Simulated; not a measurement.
# Na6Sb6, PBE with spin-orbit coupling: a self-consistent calculation at fixed positions

Program: an electronic-structure code (development build), plane waves with its own PAW datasets. The cell is a known structure type with other elements put in, then strained and with its atoms displaced. It was generated, and needn't be a real material.

## Input

Lengths are in Å, energies in eV and positions fractional. Keys for the starting density, mixing and convergence are left out.

```yaml
crystal:
  lattice:
    - [7.960345, -0.030199, 0.01535]
    - [-4.006326, 6.941059, -0.077788]
    - [0.011555, -0.060943, 5.98305]
  atoms:
    - { symbol: Na, position: [0.624402, 0.003664, 0.485277] }
    - { symbol: Na, position: [0.359326, 0.371728, 0.490672] }
    - { symbol: Na, position: [0.991743, 0.629592, 0.567613] }
    - { symbol: Sb, position: [0.00273, 0.969536, 0.315607] }
    - { symbol: Sb, position: [0.990183, 0.001059, 0.661621] }
    - { symbol: Na, position: [0.327203, 0.001954, 0.952908] }
    - { symbol: Na, position: [0.69904, 0.695346, 0.999365] }
    - { symbol: Na, position: [0.004704, 0.299919, 0.023858] }
    - { symbol: Sb, position: [0.324285, 0.653377, 0.182859] }
    - { symbol: Sb, position: [0.342006, 0.679126, 0.802246] }
    - { symbol: Sb, position: [0.674965, 0.346265, 0.219536] }
    - { symbol: Sb, position: [0.64764, 0.308301, 0.819218] }
kpoints:
  mp_grid: { grid: [3, 3, 3], shift: [0.5, 0.5, 0.0] }
magnetization:
  noncollinear: true
  spin_orbit: true
scf:
  occupations: { method: gaussian, width: 0.0322 }
hamiltonian:
  pseudopotentials: { kind: paw_fr }
  xc: pbe
basis:
  ecutwfc: 420
```

## Result

- Free energy: -47835.0614 eV per cell, -3986.2551 eV per atom (its zero depends on the PAW datasets)
- Energy extrapolated to zero smearing: -47835.0596 eV per cell
- Valence electrons: 144
- k-points at the start of the run: 14
- Spin: spinor wavefunctions, with every site's spin moment under 0.01 μB

Electrons near each atom are the smooth valence density's integral over a sphere (radii in Å: Na 1.40, Sb 1.40). The spheres may overlap, only waves up to 11 Å⁻¹ are summed, and the values aren't ionic charges.

| Atom | Electrons |
|---|---|
| Na 1 | 8.33 |
| Na 2 | 8.32 |
| Na 3 | 8.34 |
| Sb 4 | 13.70 |
| Sb 5 | 13.72 |
| Na 6 | 8.46 |
| Na 7 | 8.37 |
| Na 8 | 8.35 |
| Sb 9 | 13.44 |
| Sb 10 | 13.47 |
| Sb 11 | 13.32 |
| Sb 12 | 13.37 |

Long-wave Fourier components of the smooth valence density, as its integral over the cell times exp(-iG·r), in electrons:

| h k l | d, Å | Re | Im |
|---|---|---|---|
| 0 1 0 | 6.925 | 0.45 | 1.69 |
| 1 -1 0 | 6.924 | -1.37 | -1.38 |
| 1 0 0 | 6.879 | -1.82 | 0.23 |
| 0 0 1 | 5.982 | 5.68 | 1.94 |
| 0 1 -1 | 4.573 | -10.8 | -2.91 |
| 1 -1 1 | 4.557 | -12.0 | -2.21 |
| 1 0 -1 | 4.529 | -16.3 | 0.39 |
| 1 0 1 | 4.499 | -11.2 | -2.49 |
| 1 -1 -1 | 4.497 | -15.7 | 5.92 |
| 0 1 1 | 4.482 | -15.4 | 4.05 |
| 1 -2 0 | 4.007 | 40.4 | -4.91 |
| 1 1 0 | 3.981 | 41.2 | 3.85 |
| 2 -1 0 | 3.980 | 48.2 | 0.56 |
| 0 2 0 | 3.462 | 0.82 | 1.65 |

This state isn't known to be the ground state.
